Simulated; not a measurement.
# Na4Ag4O4, r2SCAN: a self-consistent calculation at fixed positions

Program: an electronic-structure code (development build), plane waves with its own PAW datasets. The cell matches entry 1509473 of the Crystallography Open Database, at 0.970 times its volume per atom.

## Input

Lengths are in Å, energies in eV and positions fractional. Keys for the starting density, mixing and convergence are left out.

```yaml
crystal:
  lattice:
    - [-4.71210839, 4.71210839, 2.27636412]
    - [4.71210839, -4.71210839, 2.27636412]
    - [4.71210839, 4.71210839, -2.27636412]
  atoms:
    - { symbol: Na, position: [0.7615, 0.923, 0.1615] }
    - { symbol: Na, position: [0.077, 0.2385, 0.8385] }
    - { symbol: Na, position: [0.7615, 0.6, 0.8385] }
    - { symbol: Na, position: [0.4, 0.2385, 0.1615] }
    - { symbol: Ag, position: [0.0947, 0.5947, 0.1894] }
    - { symbol: Ag, position: [0.4053, 0.5947, 0.5] }
    - { symbol: Ag, position: [0.4053, 0.9053, 0.8106] }
    - { symbol: Ag, position: [0.0947, 0.9053, 0.5] }
    - { symbol: O, position: [0.2607, 0.0667, 0.806] }
    - { symbol: O, position: [0.9333, 0.7393, 0.194] }
    - { symbol: O, position: [0.2607, 0.4547, 0.194] }
    - { symbol: O, position: [0.5453, 0.7393, 0.806] }
kpoints:
  mp_grid: { grid: [5, 5, 3], shift: [0.0, 0.0, 0.0] }
magnetization:
  spin_polarized: false
scf:
  occupations: { method: fermi_dirac }
  lower_state_search: "off"
hamiltonian:
  pseudopotentials: { kind: paw }
  xc: r2scan
basis:
  ecutwfc: 500
```

## Result

- Free energy: -38644.9279 eV per cell, -3220.4107 eV per atom (its zero depends on the PAW datasets)
- Energy extrapolated to zero smearing: -38644.9279 eV per cell
- Valence electrons: 136
- k-points at the start of the run: 24
- Spin: not polarised

Electrons near each atom are the smooth valence density's integral over a sphere (radii in Å: Na 1.40, Ag 1.40, O 0.95). The spheres may overlap, only waves up to 11 Å⁻¹ are summed, and the values aren't ionic charges.

| Atom | Electrons |
|---|---|
| Na 1 | 8.45 |
| Na 2 | 8.45 |
| Na 3 | 8.45 |
| Na 4 | 8.45 |
| Ag 5 | 18.24 |
| Ag 6 | 18.24 |
| Ag 7 | 18.24 |
| Ag 8 | 18.24 |
| O 9 | 5.68 |
| O 10 | 5.68 |
| O 11 | 5.68 |
| O 12 | 5.68 |

Long-wave Fourier components of the smooth valence density, as its integral over the cell times exp(-iG·r), in electrons:

| h k l | d, Å | Re | Im |
|---|---|---|---|
| 0 0 1 | 6.664 | 3.72 | 0.00 |
| 1 -1 0 | 6.664 | 3.72 | 0.00 |
| 1 -1 1 | 4.712 | -12.4 | 0.00 |
| 1 -1 -1 | 4.712 | -12.4 | 0.00 |
| 0 1 0 | 4.099 | 0.67 | 33.7 |
| 0 1 -1 | 4.099 | 0.67 | -33.7 |
| 1 0 0 | 4.099 | 0.67 | -33.7 |
| 1 0 -1 | 4.099 | 0.67 | 33.7 |
| 0 0 2 | 3.332 | -19.3 | 0.00 |
| 2 -2 0 | 3.332 | -19.3 | 0.00 |
| 0 1 1 | 3.093 | 0.33 | 7.82 |
| 0 1 -2 | 3.093 | 0.33 | -7.82 |
| 1 0 1 | 3.093 | 0.33 | -7.82 |
| 1 0 -2 | 3.093 | 0.33 | 7.82 |

This state isn't known to be the ground state.
